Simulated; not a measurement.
# CCl3, r2SCAN: a self-consistent calculation at fixed positions

Program: an electronic-structure code (development build), plane waves with its own PAW datasets. The system is an isolated atom, molecule or cluster in a periodic box.

## Input

Lengths are in Å, energies in eV and positions fractional. Keys for the starting density, mixing and convergence are left out.

```yaml
crystal:
  lattice:
    - [10.684316, 0.0, 0.0]
    - [0.0, 9.969977, 0.0]
    - [0.0, 0.0, 8.207891]
  atoms:
    - { symbol: C, position: [0.512828002, 0.515669654, 0.559050921], spin: 1.0 }
    - { symbol: Cl, position: [0.634382471, 0.63041194, 0.497576939] }
    - { symbol: Cl, position: [0.528546019, 0.36958806, 0.440949079] }
    - { symbol: Cl, position: [0.365617529, 0.589856782, 0.521884161] }
kpoints:
  mp_grid: { grid: [1, 1, 1], shift: [0.0, 0.0, 0.0] }
magnetization:
  spin_polarized: true
scf:
  occupations: { method: fermi_dirac, width: 0.0222 }
hamiltonian:
  pseudopotentials: { kind: paw }
  xc: r2scan
basis:
  ecutwfc: 500
```

## Result

- Free energy: -3501.4016 eV per cell, -875.3504 eV per atom (its zero depends on the PAW datasets)
- Energy extrapolated to zero smearing: -3501.4016 eV per cell
- Valence electrons: 25
- k-points at the start of the run: 1
- Spin: collinear
- Total spin moment of the cell: about 1.0 μB

Electrons near each atom are the smooth valence density's integral over a sphere (radii in Å: C 1.06, Cl 1.28). The spheres may overlap, only waves up to 11 Å⁻¹ are summed, and the values aren't ionic charges. The spin moments are the program's own, from other spheres that don't overlap.

| Atom | Electrons | Spin moment, μB |
|---|---|---|
| C 1 | 3.87 | 0.41 |
| Cl 2 | 6.29 | 0.05 |
| Cl 3 | 6.34 | 0.05 |
| Cl 4 | 6.33 | 0.05 |

Long-wave Fourier components of the smooth valence density, as its integral over the cell times exp(-iG·r), in electrons:

| h k l | d, Å | Re | Im |
|---|---|---|---|
| 1 0 0 | 10.684 | -19.0 | 1.49 |
| 0 1 0 | 9.970 | -18.2 | 3.87 |
| 0 0 1 | 8.208 | -21.9 | -0.18 |
| 1 1 0 | 7.289 | 13.8 | -1.46 |
| 1 -1 0 | 7.289 | 14.1 | 0.84 |
| 1 0 1 | 6.509 | 17.6 | -0.91 |
| 1 0 -1 | 6.509 | 15.7 | -1.71 |
| 0 1 1 | 6.337 | 13.9 | -4.08 |
| 0 1 -1 | 6.337 | 18.1 | -3.36 |
| 1 1 1 | 5.450 | -10.9 | 1.75 |
| 1 1 -1 | 5.450 | -13.1 | 1.28 |
| 1 -1 1 | 5.450 | -14.8 | -0.92 |
| 1 -1 -1 | 5.450 | -9.87 | -1.09 |
| 2 0 0 | 5.342 | 7.04 | -2.44 |

This state isn't known to be the ground state.
